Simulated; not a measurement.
# CsOCN, r2SCAN: a self-consistent calculation at fixed positions

Program: an electronic-structure code (development build), plane waves with its own PAW datasets. The cell is a known structure type with other elements put in, at an estimated volume. It was generated, and needn't be a real material.

## Input

Lengths are in Å, energies in eV and positions fractional. Keys for the starting density, mixing and convergence are left out.

```yaml
crystal:
  lattice:
    - [1.34209, -3.857204, 0.0]
    - [0.0, 2.162086, -3.464768]
    - [4.871819, 3.857204, 0.0]
  atoms:
    - { symbol: Cs, position: [0.5, 0.5, 0.5] }
    - { symbol: O, position: [0.92, 0.08, 0.76] }
    - { symbol: C, position: [0.995, 0.005, 0.985] }
    - { symbol: "N", position: [0.075, 0.925, 0.225] }
kpoints:
  mp_grid: { grid: [5, 5, 3], shift: [0.0, 0.0, 0.0] }
magnetization:
  spin_polarized: false
scf:
  occupations: { method: fermi_dirac }
  lower_state_search: "off"
hamiltonian:
  pseudopotentials: { kind: paw }
  xc: r2scan
basis:
  ecutwfc: 500
```

## Result

- Free energy: -6890.5553 eV per cell, -1722.6388 eV per atom (its zero depends on the PAW datasets)
- Energy extrapolated to zero smearing: -6890.5553 eV per cell
- Valence electrons: 24
- k-points at the start of the run: 24
- Spin: not polarised

Electrons near each atom are the smooth valence density's integral over a sphere (radii in Å: Cs 1.40, O 0.95, C 1.06, N 1.02). The spheres may overlap, only waves up to 11 Å⁻¹ are summed, and the values aren't ionic charges.

| Atom | Electrons |
|---|---|
| Cs 1 | 6.77 |
| O 2 | 5.88 |
| C 3 | 4.58 |
| N 4 | 4.92 |

Long-wave Fourier components of the smooth valence density, as its integral over the cell times exp(-iG·r), in electrons:

| h k l | d, Å | Re | Im |
|---|---|---|---|
| 0 0 1 | 5.749 | -2.13 | 1.25 |
| 1 0 0 | 3.465 | 6.10 | 0.68 |
| 0 1 0 | 3.465 | 6.10 | -0.68 |
| 1 -1 -1 | 3.465 | 6.10 | -0.68 |
| 1 0 -1 | 3.272 | 10.5 | -1.11 |
| 0 1 1 | 3.272 | 10.5 | 1.11 |
| 1 -1 0 | 3.272 | 10.5 | 1.11 |
| 0 0 2 | 2.875 | -2.85 | -0.31 |
| 1 0 1 | 2.735 | 1.50 | 0.99 |
| 1 -1 -2 | 2.735 | 1.50 | -0.99 |
| 0 1 -1 | 2.735 | 1.50 | -0.99 |
| 1 0 -2 | 2.470 | -5.34 | -0.52 |
| 1 -1 1 | 2.470 | -5.34 | 0.52 |
| 0 1 2 | 2.470 | -5.34 | 0.52 |

This state isn't known to be the ground state.
